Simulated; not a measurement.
# Cs4S6Ge2, PBE: a self-consistent calculation at fixed positions

Program: an electronic-structure code (development build), plane waves with its own PAW datasets. The cell is a known structure type with other elements put in, then strained and with its atoms displaced. It was generated, and needn't be a real material.

## Input

Lengths are in Å, energies in eV and positions fractional. Keys for the starting density, mixing and convergence are left out.

```yaml
crystal:
  lattice:
    - [-0.180418, 7.286749, 0.026223]
    - [6.79702, -3.817247, -0.239776]
    - [-0.967269, 3.643265, -8.205975]
  atoms:
    - { symbol: Cs, position: [0.563215, 0.809274, 0.686793] }
    - { symbol: Cs, position: [0.40529, 0.177604, 0.345496] }
    - { symbol: Cs, position: [0.782903, 0.425664, 0.806537] }
    - { symbol: Cs, position: [0.182835, 0.583898, 0.209436] }
    - { symbol: S, position: [0.088397, 0.820782, 0.609507] }
    - { symbol: S, position: [0.923024, 0.185689, 0.35904] }
    - { symbol: S, position: [0.341117, 0.37523, 0.76158] }
    - { symbol: S, position: [0.706715, 0.64381, 0.225947] }
    - { symbol: S, position: [0.233954, 0.980258, 0.964286] }
    - { symbol: S, position: [0.780342, 0.996935, 0.007861] }
    - { symbol: Ge, position: [0.147107, 0.08102, 0.818506] }
    - { symbol: Ge, position: [0.868085, 0.921178, 0.176306] }
kpoints:
  mp_grid: { grid: [3, 3, 3], shift: [0.0, 0.5, 0.0] }
magnetization:
  spin_polarized: false
scf:
  occupations: { method: fermi_dirac }
  lower_state_search: "off"
hamiltonian:
  pseudopotentials: { kind: paw }
  xc: pbe
basis:
  ecutwfc: 420
```

## Result

- Free energy: -36695.2165 eV per cell, -3057.9347 eV per atom (its zero depends on the PAW datasets)
- Energy extrapolated to zero smearing: -36695.2165 eV per cell
- Valence electrons: 100
- k-points at the start of the run: 14
- Spin: not polarised

Electrons near each atom are the smooth valence density's integral over a sphere (radii in Å: Cs 1.40, S 1.32, Ge 1.40). The spheres may overlap, only waves up to 11 Å⁻¹ are summed, and the values aren't ionic charges.

| Atom | Electrons |
|---|---|
| Cs 1 | 6.72 |
| Cs 2 | 6.70 |
| Cs 3 | 6.70 |
| Cs 4 | 6.71 |
| S 5 | 5.27 |
| S 6 | 5.33 |
| S 7 | 5.49 |
| S 8 | 5.62 |
| S 9 | 5.49 |
| S 10 | 5.45 |
| Ge 11 | 13.48 |
| Ge 12 | 13.66 |

Long-wave Fourier components of the smooth valence density, as its integral over the cell times exp(-iG·r), in electrons:

| h k l | d, Å | Re | Im |
|---|---|---|---|
| 0 0 1 | 8.244 | 12.8 | 0.94 |
| 0 1 0 | 6.687 | 23.3 | 1.53 |
| 1 -1 1 | 6.141 | 20.1 | 1.28 |
| 1 -1 0 | 6.011 | 24.2 | -3.18 |
| 1 0 0 | 5.928 | 14.5 | -1.23 |
| 1 0 1 | 5.781 | 22.0 | -2.33 |
| 0 1 -1 | 5.388 | 2.34 | 1.12 |
| 0 1 1 | 5.018 | 15.9 | 1.25 |
| 1 -1 2 | 4.273 | -2.25 | -1.97 |
| 1 0 -1 | 4.210 | -6.84 | 6.35 |
| 1 -1 -1 | 4.143 | -1.11 | -0.14 |
| 0 0 2 | 4.122 | -27.1 | 2.12 |
| 1 0 2 | 4.055 | 8.94 | -1.57 |
| 1 -2 1 | 3.840 | 3.99 | 0.99 |

This state isn't known to be the ground state.
